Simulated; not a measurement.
# Sc6RhTe2, PBEsol: a self-consistent calculation at fixed positions

Program: an electronic-structure code (development build), plane waves with its own PAW datasets. The cell matches entry 4344167 of the Crystallography Open Database, at 1.004 times its volume per atom.

## Input

Lengths are in Å, energies in eV and positions fractional. Keys for the starting density, mixing and convergence are left out.

```yaml
crystal:
  lattice:
    - [3.864723, 6.693893, 0.0]
    - [-3.864723, 6.693893, 0.0]
    - [0.0, 0.0, 3.843592]
  atoms:
    - { symbol: Sc, position: [0.242, 0.758, 0.0] }
    - { symbol: Sc, position: [0.758, 0.0, 0.0] }
    - { symbol: Sc, position: [0.0, 0.242, 0.0] }
    - { symbol: Sc, position: [0.6068, 0.3932, 0.5] }
    - { symbol: Sc, position: [0.3932, 0.0, 0.5] }
    - { symbol: Sc, position: [0.0, 0.6068, 0.5] }
    - { symbol: Rh, position: [0.0, 0.0, 0.5] }
    - { symbol: Te, position: [0.3333, 0.3334, 0.0] }
    - { symbol: Te, position: [0.6667, 0.6666, 0.0] }
kpoints:
  mp_grid: { grid: [3, 3, 5], shift: [0.0, 0.0, 0.5] }
magnetization:
  spin_polarized: false
scf:
  occupations: { method: fermi_dirac, width: 0.1129 }
  lower_state_search: "off"
hamiltonian:
  pseudopotentials: { kind: paw }
  xc: pbesol
basis:
  ecutwfc: 420
```

## Result

- Free energy: -32817.6833 eV per cell, -3646.4093 eV per atom (its zero depends on the PAW datasets)
- Energy extrapolated to zero smearing: -32817.4783 eV per cell
- Valence electrons: 115
- k-points at the start of the run: 12
- Spin: not polarised

Electrons near each atom are the smooth valence density's integral over a sphere (radii in Å: Sc 1.40, Rh 1.40, Te 1.40). The spheres may overlap, only waves up to 11 Å⁻¹ are summed, and the values aren't ionic charges.

| Atom | Electrons |
|---|---|
| Sc 1 | 9.62 |
| Sc 2 | 9.62 |
| Sc 3 | 9.62 |
| Sc 4 | 9.49 |
| Sc 5 | 9.49 |
| Sc 6 | 9.49 |
| Rh 7 | 16.37 |
| Te 8 | 14.27 |
| Te 9 | 14.27 |

Long-wave Fourier components of the smooth valence density, as its integral over the cell times exp(-iG·r), in electrons:

| h k l | d, Å | Re | Im |
|---|---|---|---|
| 0 1 0 | 6.694 | 6.53 | 0.00 |
| 1 1 0 | 6.694 | 6.55 | 0.00 |
| 1 0 0 | 6.694 | 6.55 | 0.00 |
| 1 2 0 | 3.865 | 18.4 | -2.43 |
| 1 -1 0 | 3.865 | 18.4 | -2.43 |
| 2 1 0 | 3.865 | 18.4 | 2.43 |
| 0 0 1 | 3.844 | 9.69 | 0.00 |
| 0 2 0 | 3.347 | 4.48 | 0.00 |
| 2 2 0 | 3.347 | 4.46 | 0.00 |
| 2 0 0 | 3.347 | 4.46 | 0.00 |
| 0 1 1 | 3.333 | -10.4 | 0.00 |
| 0 1 -1 | 3.333 | -10.4 | 0.00 |
| 1 0 1 | 3.333 | -10.4 | 0.00 |
| 1 0 -1 | 3.333 | -10.4 | 0.00 |

This state isn't known to be the ground state.
